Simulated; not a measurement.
# NdBi2I4Cl, a composed functional: a self-consistent calculation at fixed positions

Program: an electronic-structure code (development build), plane waves with its own PAW datasets. The cell is a known structure type with other elements put in, then strained and with its atoms displaced. It was generated, and needn't be a real material.

## Input

Lengths are in Å, energies in eV and positions fractional. Keys for the starting density, mixing and convergence are left out.

```yaml
crystal:
  lattice:
    - [4.759835, -0.069407, 0.057005]
    - [-0.069407, 5.123025, 0.007527]
    - [0.13111, 0.017312, 11.077733]
  atoms:
    - { symbol: Nd, position: [0.001449, 0.016787, 0.026007] }
    - { symbol: Bi, position: [0.534804, 0.533431, 0.717053] }
    - { symbol: Bi, position: [0.452312, 0.492518, 0.273857] }
    - { symbol: I, position: [0.493947, 0.034048, 0.826724] }
    - { symbol: I, position: [0.994862, 0.505108, 0.851612] }
    - { symbol: I, position: [0.465974, 0.028356, 0.165155] }
    - { symbol: I, position: [0.008063, 0.554489, 0.152496] }
    - { symbol: Cl, position: [0.006109, 0.002969, 0.49037] }
kpoints:
  mp_grid: { grid: [4, 4, 2], shift: [0.5, 0.5, 0.5] }
magnetization:
  spin_polarized: false
scf:
  occupations: { method: fermi_dirac }
  lower_state_search: "off"
hamiltonian:
  pseudopotentials: { kind: paw }
  xc: { exchange: { slater: 0.58, pbe: 0.42 }, correlation: lda }
basis:
  ecutwfc: 420
```

## Result

- Free energy: -62618.0720 eV per cell, -7827.2590 eV per atom (its zero depends on the PAW datasets)
- Energy extrapolated to zero smearing: -62617.6813 eV per cell
- Valence electrons: 119
- k-points at the start of the run: 16
- Spin: not polarised

Electrons near each atom are the smooth valence density's integral over a sphere (radii in Å: Nd 1.40, Bi 1.40, I 1.40, Cl 1.28). The spheres may overlap, only waves up to 11 Å⁻¹ are summed, and the values aren't ionic charges.

| Atom | Electrons |
|---|---|
| Nd 1 | 11.86 |
| Bi 2 | 12.91 |
| Bi 3 | 13.04 |
| I 4 | 15.26 |
| I 5 | 15.28 |
| I 6 | 15.39 |
| I 7 | 15.42 |
| Cl 8 | 6.09 |

Long-wave Fourier components of the smooth valence density, as its integral over the cell times exp(-iG·r), in electrons:

| h k l | d, Å | Re | Im |
|---|---|---|---|
| 0 0 1 | 11.075 | 35.8 | -2.53 |
| 0 0 2 | 5.538 | -30.0 | -4.56 |
| 0 1 0 | 5.121 | -6.55 | 0.40 |
| 1 0 0 | 4.757 | -5.90 | -4.83 |
| 0 1 1 | 4.655 | 6.47 | -2.69 |
| 0 1 -1 | 4.642 | 4.73 | 0.79 |
| 1 0 1 | 4.410 | 2.20 | -4.39 |
| 1 0 -1 | 4.334 | 18.5 | 1.01 |
| 0 1 2 | 3.767 | 29.7 | -4.10 |
| 0 1 -2 | 3.753 | 21.0 | 1.44 |
| 0 0 3 | 3.692 | -33.8 | -4.97 |
| 1 0 2 | 3.652 | 33.1 | 1.58 |
| 1 0 -2 | 3.567 | 34.6 | 2.52 |
| 1 -1 0 | 3.536 | -13.7 | -8.44 |

This state isn't known to be the ground state.
